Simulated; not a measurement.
# TeTb, PBE: a self-consistent calculation at fixed positions

Program: an electronic-structure code (development build), plane waves with its own PAW datasets. The cell is a known structure type with other elements put in, at an estimated volume. It was generated, and needn't be a real material.

## Input

Lengths are in Å, energies in eV and positions fractional. Keys for the starting density, mixing and convergence are left out.

```yaml
crystal:
  lattice:
    - [0.0, 3.020783, 3.020783]
    - [3.020783, 0.0, 3.020783]
    - [3.020783, 3.020783, 0.0]
  atoms:
    - { symbol: Te, position: [0.5, 0.5, 0.5] }
    - { symbol: Tb, position: [0.0, 0.0, 0.0] }
kpoints:
  mp_grid: { grid: [5, 5, 5], shift: [0.0, 0.0, 0.0] }
magnetization:
  spin_polarized: false
scf:
  occupations: { method: fermi_dirac }
  lower_state_search: "off"
hamiltonian:
  pseudopotentials: { kind: paw }
  xc: pbe
basis:
  ecutwfc: 420
```

## Result

- Free energy: -16921.7729 eV per cell, -8460.8864 eV per atom (its zero depends on the PAW datasets)
- Energy extrapolated to zero smearing: -16921.3620 eV per cell
- Valence electrons: 35
- k-points at the start of the run: 10
- Spin: not polarised

Electrons near each atom are the smooth valence density's integral over a sphere (radii in Å: Te 1.40, Tb 1.40). The spheres may overlap, only waves up to 11 Å⁻¹ are summed, and the values aren't ionic charges.

| Atom | Electrons |
|---|---|
| Te 1 | 14.35 |
| Tb 2 | 16.96 |

Long-wave Fourier components of the smooth valence density, as its integral over the cell times exp(-iG·r), in electrons:

| h k l | d, Å | Re | Im |
|---|---|---|---|
| 0 0 1 | 3.488 | 2.30 | 0.00 |
| 0 1 0 | 3.488 | 2.30 | 0.00 |
| 1 0 0 | 3.488 | 2.30 | 0.00 |
| 1 1 1 | 3.488 | 2.30 | 0.00 |
| 0 1 1 | 3.021 | 21.2 | 0.00 |
| 1 0 1 | 3.021 | 21.2 | 0.00 |
| 1 1 0 | 3.021 | 21.2 | 0.00 |
| 0 1 -1 | 2.136 | 14.9 | 0.00 |
| 1 0 -1 | 2.136 | 14.9 | 0.00 |
| 1 1 2 | 2.136 | 14.9 | 0.00 |
| 1 2 1 | 2.136 | 14.9 | 0.00 |
| 1 -1 0 | 2.136 | 14.9 | 0.00 |
| 2 1 1 | 2.136 | 14.9 | 0.00 |
| 0 1 2 | 1.822 | 1.60 | 0.00 |

This state isn't known to be the ground state.
